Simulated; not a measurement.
# Cr3S6Li3, RPBE: a self-consistent calculation at fixed positions

Program: an electronic-structure code (development build), plane waves with its own PAW datasets. The cell is a slab in vacuum. It was generated, and needn't be a real material.

## Input

Lengths are in Å, energies in eV and positions fractional. Keys for the starting density, mixing and convergence are left out.

```yaml
crystal:
  lattice:
    - [6.108518, 0.0, 0.0]
    - [-0.080145, 3.485668, 0.0]
    - [0.0, 0.0, 25.01468539]
  atoms:
    - { symbol: Cr, position: [0.002973, 0.115405, 0.3398004], spin: 3.0 }
    - { symbol: Cr, position: [0.976862, 0.610608, 0.46587947], spin: 3.0 }
    - { symbol: Cr, position: [0.938346, 0.211415, 0.57521396], spin: 3.0 }
    - { symbol: S, position: [0.216095, 0.515099, 0.37336606] }
    - { symbol: S, position: [0.19935, 0.094937, 0.51323572] }
    - { symbol: S, position: [0.143862, 0.626457, 0.61568585] }
    - { symbol: S, position: [0.729093, 0.166192, 0.42285946] }
    - { symbol: S, position: [0.708412, 0.69438, 0.54453015] }
    - { symbol: S, position: [0.715049, 0.156035, 0.6601996] }
    - { symbol: Li, position: [0.498256, 0.074063, 0.3457958] }
    - { symbol: Li, position: [0.443705, 0.700664, 0.46696517] }
    - { symbol: Li, position: [0.385313, 0.155172, 0.58179375] }
kpoints:
  mp_grid: { grid: [3, 5, 1], shift: [0.5, 0.0, 0.0] }
magnetization:
  spin_polarized: true
scf:
  occupations: { method: fermi_dirac }
hamiltonian:
  pseudopotentials: { kind: paw }
  xc: rpbe
efield:
  axis: 3
  dipole_correction: true
  amplitude: -0.006
basis:
  ecutwfc: 420
```

## Result

- Free energy: -16201.2431 eV per cell, -1350.1036 eV per atom (its zero depends on the PAW datasets)
- Energy extrapolated to zero smearing: -16201.1575 eV per cell
- Valence electrons: 87
- k-points at the start of the run: 8
- Spin: collinear
- Total spin moment of the cell: about 3.3 μB

Electrons near each atom are the smooth valence density's integral over a sphere (radii in Å: Cr 1.40, S 1.32, Li 1.40). The spheres may overlap, only waves up to 11 Å⁻¹ are summed, and the values aren't ionic charges. The spin moments are the program's own, from other spheres that don't overlap.

| Atom | Electrons | Spin moment, μB |
|---|---|---|
| Cr 1 | 13.23 | 3.08 |
| Cr 2 | 13.06 | -2.71 |
| Cr 3 | 13.69 | 2.04 |
| S 4 | 5.54 | -0.02 |
| S 5 | 5.54 | 0.03 |
| S 6 | 5.35 | -0.14 |
| S 7 | 5.34 | 0.05 |
| S 8 | 5.39 | 0.01 |
| S 9 | 4.92 | -0.43 |
| Li 10 | 2.66 | 0.02 |
| Li 11 | 2.77 | 0.00 |
| Li 12 | 3.18 | 0.00 |

Long-wave Fourier components of the smooth valence density, as the integral over the cell of the density times exp(-iG·r), in electrons:

| h k l | d, Å | Re | Im |
|---|---|---|---|
| 0 0 1 | 25.015 | -69.1 | -5.83 |
| 0 0 2 | 12.507 | 29.4 | 3.91 |
| 0 0 3 | 8.338 | 3.80 | 5.22 |
| 0 0 4 | 6.254 | -13.0 | -13.1 |
| 1 0 0 | 6.107 | 32.2 | 4.78 |
| 1 0 1 | 5.933 | -30.4 | -9.87 |
| 1 0 -1 | 5.933 | -20.7 | 1.82 |
| 1 0 2 | 5.488 | 15.9 | 6.81 |
| 1 0 -2 | 5.488 | 5.80 | -1.56 |
| 0 0 5 | 5.003 | 3.69 | 11.1 |
| 1 0 3 | 4.927 | 0.46 | 2.20 |
| 1 0 -3 | 4.927 | 1.83 | -5.86 |
| 1 0 4 | 4.369 | -7.61 | -8.91 |
| 1 0 -4 | 4.369 | -0.22 | 11.4 |

This state isn't known to be the ground state.
